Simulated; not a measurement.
# Sr12Zn24, revPBE: a self-consistent calculation at fixed positions

Program: an electronic-structure code (development build), plane waves with its own PAW datasets. The cell is a slab in vacuum. It was generated, and needn't be a real material.

## Input

Lengths are in Å, energies in eV and positions fractional. Keys for the starting density, mixing and convergence are left out.

```yaml
crystal:
  lattice:
    - [5.760276, 0.0, 0.0]
    - [-0.808455, -6.249231, 0.0]
    - [0.0, 0.0, 39.9204922]
  atoms:
    - { symbol: Sr, position: [0.127784, 0.338745, 0.25209813] }
    - { symbol: Sr, position: [0.87955, 0.60484, 0.35101443] }
    - { symbol: Sr, position: [0.626458, 0.889555, 0.45453656] }
    - { symbol: Sr, position: [0.319816, 0.131135, 0.55016817] }
    - { symbol: Sr, position: [0.003995, 0.397416, 0.65535533] }
    - { symbol: Sr, position: [0.710093, 0.678771, 0.75139072] }
    - { symbol: Sr, position: [0.548394, 0.908782, 0.23684157] }
    - { symbol: Sr, position: [0.291587, 0.204899, 0.33896634] }
    - { symbol: Sr, position: [0.980008, 0.451603, 0.44664695] }
    - { symbol: Sr, position: [0.729208, 0.750246, 0.54612764] }
    - { symbol: Sr, position: [0.444503, 0.99301, 0.64102066] }
    - { symbol: Sr, position: [0.179327, 0.2615, 0.74316448] }
    - { symbol: Zn, position: [0.058559, 0.79182, 0.28324097] }
    - { symbol: Zn, position: [0.779648, 0.098608, 0.37823198] }
    - { symbol: Zn, position: [0.47252, 0.379375, 0.48062533] }
    - { symbol: Zn, position: [0.16353, 0.633336, 0.58016863] }
    - { symbol: Zn, position: [0.934239, 0.892145, 0.68086701] }
    - { symbol: Zn, position: [0.616159, 0.17821, 0.78707677] }
    - { symbol: Zn, position: [0.674284, 0.447899, 0.27891824] }
    - { symbol: Zn, position: [0.380839, 0.723809, 0.3805367] }
    - { symbol: Zn, position: [0.118574, 0.980232, 0.48214609] }
    - { symbol: Zn, position: [0.846815, 0.258737, 0.57602012] }
    - { symbol: Zn, position: [0.53293, 0.511575, 0.67851692] }
    - { symbol: Zn, position: [0.249382, 0.797118, 0.77908373] }
    - { symbol: Zn, position: [0.660798, 0.437244, 0.21690659] }
    - { symbol: Zn, position: [0.424754, 0.721308, 0.31111998] }
    - { symbol: Zn, position: [0.079645, 0.970466, 0.41282283] }
    - { symbol: Zn, position: [0.807661, 0.231058, 0.51663713] }
    - { symbol: Zn, position: [0.533559, 0.525691, 0.61159003] }
    - { symbol: Zn, position: [0.261748, 0.784464, 0.71162331] }
    - { symbol: Zn, position: [0.999469, 0.814873, 0.21292323] }
    - { symbol: Zn, position: [0.761222, 0.084525, 0.31115809] }
    - { symbol: Zn, position: [0.490137, 0.360623, 0.41038381] }
    - { symbol: Zn, position: [0.215108, 0.651087, 0.51017391] }
    - { symbol: Zn, position: [0.915322, 0.879351, 0.61066632] }
    - { symbol: Zn, position: [0.697712, 0.180438, 0.710108] }
kpoints:
  mp_grid: { grid: [3, 3, 1], shift: [0.5, 0.0, 0.0] }
magnetization:
  spin_polarized: false
scf:
  occupations: { method: cold, width: 0.0461 }
  lower_state_search: "off"
hamiltonian:
  pseudopotentials: { kind: paw }
  xc: revpbe
efield:
  axis: 3
  dipole_correction: true
basis:
  ecutwfc: 420
```

## Result

- Free energy: -122340.5063 eV per cell, -3398.3474 eV per atom (its zero depends on the PAW datasets)
- Energy extrapolated to zero smearing: -122340.5074 eV per cell
- Valence electrons: 408
- k-points at the start of the run: 5
- Spin: not polarised

Electrons near each atom are the smooth valence density's integral over a sphere (radii in Å: Sr 1.40, Zn 1.40). The spheres may overlap, only waves up to 11 Å⁻¹ are summed, and the values aren't ionic charges.

| Atom | Electrons |
|---|---|
| Sr 1 | 8.05 |
| Sr 2 | 8.06 |
| Sr 3 | 8.06 |
| Sr 4 | 8.10 |
| Sr 5 | 8.07 |
| Sr 6 | 8.04 |
| Sr 7 | 8.04 |
| Sr 8 | 8.05 |
| Sr 9 | 8.08 |
| Sr 10 | 8.10 |
| Sr 11 | 8.05 |
| Sr 12 | 8.02 |
| Zn 13 | 11.15 |
| Zn 14 | 11.18 |
| Zn 15 | 11.16 |
| Zn 16 | 11.19 |
| Zn 17 | 11.20 |
| Zn 18 | 10.92 |
| Zn 19 | 11.23 |
| Zn 20 | 11.08 |
| Zn 21 | 11.20 |
| Zn 22 | 11.18 |
| Zn 23 | 11.17 |
| Zn 24 | 11.01 |
| Zn 25 | 11.06 |
| Zn 26 | 11.19 |
| Zn 27 | 11.17 |
| Zn 28 | 11.22 |
| Zn 29 | 11.13 |
| Zn 30 | 11.19 |
| Zn 31 | 11.00 |
| Zn 32 | 11.13 |
| Zn 33 | 11.09 |
| Zn 34 | 11.18 |
| Zn 35 | 11.18 |
| Zn 36 | 11.16 |

Long-wave Fourier components of the smooth valence density, as its integral over the cell times exp(-iG·r), in electrons:

| h k l | d, Å | Re | Im |
|---|---|---|---|
| 0 0 1 | 39.920 | -205 | -4.57 |
| 0 0 2 | 19.960 | -62.2 | -3.49 |
| 0 0 3 | 13.307 | 39.2 | 7.56 |
| 0 0 4 | 9.980 | 50.4 | -0.75 |
| 0 0 5 | 7.984 | -3.42 | -0.17 |
| 0 0 6 | 6.653 | -24.1 | -5.78 |
| 0 1 0 | 6.249 | 4.53 | 17.9 |
| 0 1 1 | 6.174 | 2.21 | 5.24 |
| 0 1 -1 | 6.174 | -3.79 | -6.13 |
| 0 1 2 | 5.964 | 6.75 | -4.96 |
| 0 1 -2 | 5.964 | -12.3 | -36.9 |
| 1 0 0 | 5.713 | -3.33 | 17.7 |
| 0 0 7 | 5.703 | -13.2 | 4.57 |
| 0 1 3 | 5.657 | -10.3 | -9.12 |

This state isn't known to be the ground state.
